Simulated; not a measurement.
# Pt2FeCoO6, a composed functional: a self-consistent calculation at fixed positions

Program: an electronic-structure code (development build), plane waves with its own PAW datasets. The cell is a known structure type with other elements put in, at an estimated volume. It was generated, and needn't be a real material.

## Input

Lengths are in Å, energies in eV and positions fractional. Keys for the starting density, mixing and convergence are left out.

```yaml
crystal:
  lattice:
    - [0.0, 3.55520008, 3.55520008]
    - [3.55520008, 0.0, 3.55520008]
    - [3.55520008, 3.55520008, 0.0]
  atoms:
    - { symbol: Pt, position: [0.25, 0.25, 0.25] }
    - { symbol: Pt, position: [0.75, 0.75, 0.75] }
    - { symbol: Fe, position: [0.5, 0.5, 0.5] }
    - { symbol: Co, position: [0.0, 0.0, 0.0] }
    - { symbol: O, position: [0.7568, 0.2432, 0.2432] }
    - { symbol: O, position: [0.2432, 0.7568, 0.2432] }
    - { symbol: O, position: [0.2432, 0.7568, 0.7568] }
    - { symbol: O, position: [0.7568, 0.2432, 0.7568] }
    - { symbol: O, position: [0.2432, 0.2432, 0.7568] }
    - { symbol: O, position: [0.7568, 0.7568, 0.2432] }
kpoints:
  mp_grid: { grid: [5, 5, 5], shift: [0.0, 0.0, 0.0] }
magnetization:
  spin_polarized: false
scf:
  occupations: { method: tetrahedron }
  lower_state_search: "off"
hamiltonian:
  pseudopotentials: { kind: paw }
  xc:
    exchange: { pbe: { weight: 1.0, kappa: 0.508, mu: 0.1985 } }
    correlation: pbe
basis:
  ecutwfc: 420
```

## Result

- Free energy: -37906.8799 eV per cell, -3790.6880 eV per atom (its zero depends on the PAW datasets)
- Valence electrons: 105
- k-points at the start of the run: 10
- Spin: not polarised

Electrons near each atom are the smooth valence density's integral over a sphere (radii in Å: Pt 1.40, Fe 1.40, Co 1.39, O 0.95). The spheres may overlap, only waves up to 11 Å⁻¹ are summed, and the values aren't ionic charges.

| Atom | Electrons |
|---|---|
| Pt 1 | 16.61 |
| Pt 2 | 16.61 |
| Fe 3 | 17.97 |
| Co 4 | 20.34 |
| O 5 | 5.71 |
| O 6 | 5.71 |
| O 7 | 5.71 |
| O 8 | 5.71 |
| O 9 | 5.71 |
| O 10 | 5.71 |

Long-wave Fourier components of the smooth valence density, as its integral over the cell times exp(-iG·r), in electrons:

| h k l | d, Å | Re | Im |
|---|---|---|---|
| 0 0 1 | 4.105 | 2.37 | 0.00 |
| 0 1 0 | 4.105 | 2.37 | 0.00 |
| 1 0 0 | 4.105 | 2.37 | 0.00 |
| 1 1 1 | 4.105 | 2.37 | 0.00 |
| 0 1 1 | 3.555 | 10.6 | 0.00 |
| 1 0 1 | 3.555 | 10.6 | 0.00 |
| 1 1 0 | 3.555 | 10.6 | 0.00 |
| 0 1 -1 | 2.514 | 31.7 | 0.00 |
| 1 0 -1 | 2.514 | 31.7 | 0.00 |
| 1 1 2 | 2.514 | 31.7 | 0.00 |
| 1 2 1 | 2.514 | 31.7 | 0.00 |
| 1 -1 0 | 2.514 | 31.7 | 0.00 |
| 2 1 1 | 2.514 | 31.7 | 0.00 |
| 0 1 2 | 2.144 | 0.89 | 0.00 |

This state isn't known to be the ground state.
